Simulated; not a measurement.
# Ti2O6Th, PBE: a self-consistent calculation at fixed positions

Program: an electronic-structure code (development build), plane waves with its own PAW datasets. The cell is disordered. It was generated, and needn't be a real material.

## Input

Lengths are in Å, energies in eV and positions fractional. Keys for the starting density, mixing and convergence are left out.

```yaml
crystal:
  lattice:
    - [3.897523, 0.909003, 0.464341]
    - [-0.597523, 5.732009, 0.411131]
    - [-0.31329, -0.638661, 5.398066]
  atoms:
    - { symbol: Ti, position: [0.022768, 0.313279, 0.976909] }
    - { symbol: Ti, position: [0.817768, 0.790104, 0.815355] }
    - { symbol: O, position: [0.403784, 0.086805, 0.69442] }
    - { symbol: O, position: [0.364346, 0.585568, 0.714075] }
    - { symbol: Th, position: [0.256075, 0.824413, 0.308173] }
    - { symbol: O, position: [0.812141, 0.132349, 0.588532] }
    - { symbol: O, position: [0.640704, 0.412962, 0.316411] }
    - { symbol: O, position: [0.303571, 0.302291, 0.479836] }
    - { symbol: O, position: [0.556591, 0.119669, 0.048428] }
kpoints:
  mp_grid: { grid: [5, 3, 4], shift: [0.5, 0.5, 0.5] }
magnetization:
  spin_polarized: false
scf:
  occupations: { method: fermi_dirac }
  lower_state_search: "off"
hamiltonian:
  pseudopotentials: { kind: paw }
  xc: pbe
basis:
  ecutwfc: 420
```

## Result

- Free energy: -21627.3077 eV per cell, -2403.0342 eV per atom (its zero depends on the PAW datasets)
- Energy extrapolated to zero smearing: -21627.1696 eV per cell
- Valence electrons: 72
- k-points at the start of the run: 30
- Spin: not polarised

Electrons near each atom are the smooth valence density's integral over a sphere (radii in Å: Ti 1.40, O 0.95, Th 1.40). The spheres may overlap, only waves up to 11 Å⁻¹ are summed, and the values aren't ionic charges.

| Atom | Electrons |
|---|---|
| Ti 1 | 10.43 |
| Ti 2 | 10.64 |
| O 3 | 5.44 |
| O 4 | 5.45 |
| Th 5 | 8.41 |
| O 6 | 5.41 |
| O 7 | 5.38 |
| O 8 | 5.33 |
| O 9 | 5.50 |

Long-wave Fourier components of the smooth valence density, as its integral over the cell times exp(-iG·r), in electrons:

| h k l | d, Å | Re | Im |
|---|---|---|---|
| 0 1 0 | 5.721 | 3.56 | -7.99 |
| 0 0 1 | 5.436 | 0.78 | 8.99 |
| 0 1 -1 | 4.032 | 3.91 | -4.05 |
| 1 0 0 | 3.991 | -3.19 | -0.21 |
| 0 1 1 | 3.856 | -3.68 | 3.23 |
| 1 1 0 | 3.500 | -2.99 | 4.13 |
| 1 0 1 | 3.277 | 4.31 | 8.58 |
| 1 0 -1 | 3.161 | 10.8 | 2.86 |
| 1 -1 0 | 3.086 | -0.25 | 2.33 |
| 1 1 1 | 2.951 | -16.9 | -12.3 |
| 1 1 -1 | 2.935 | -3.62 | 5.81 |
| 0 2 0 | 2.861 | -10.4 | 1.29 |
| 1 -1 1 | 2.747 | -11.9 | 10.5 |
| 0 0 2 | 2.718 | -0.81 | 2.43 |

This state isn't known to be the ground state.
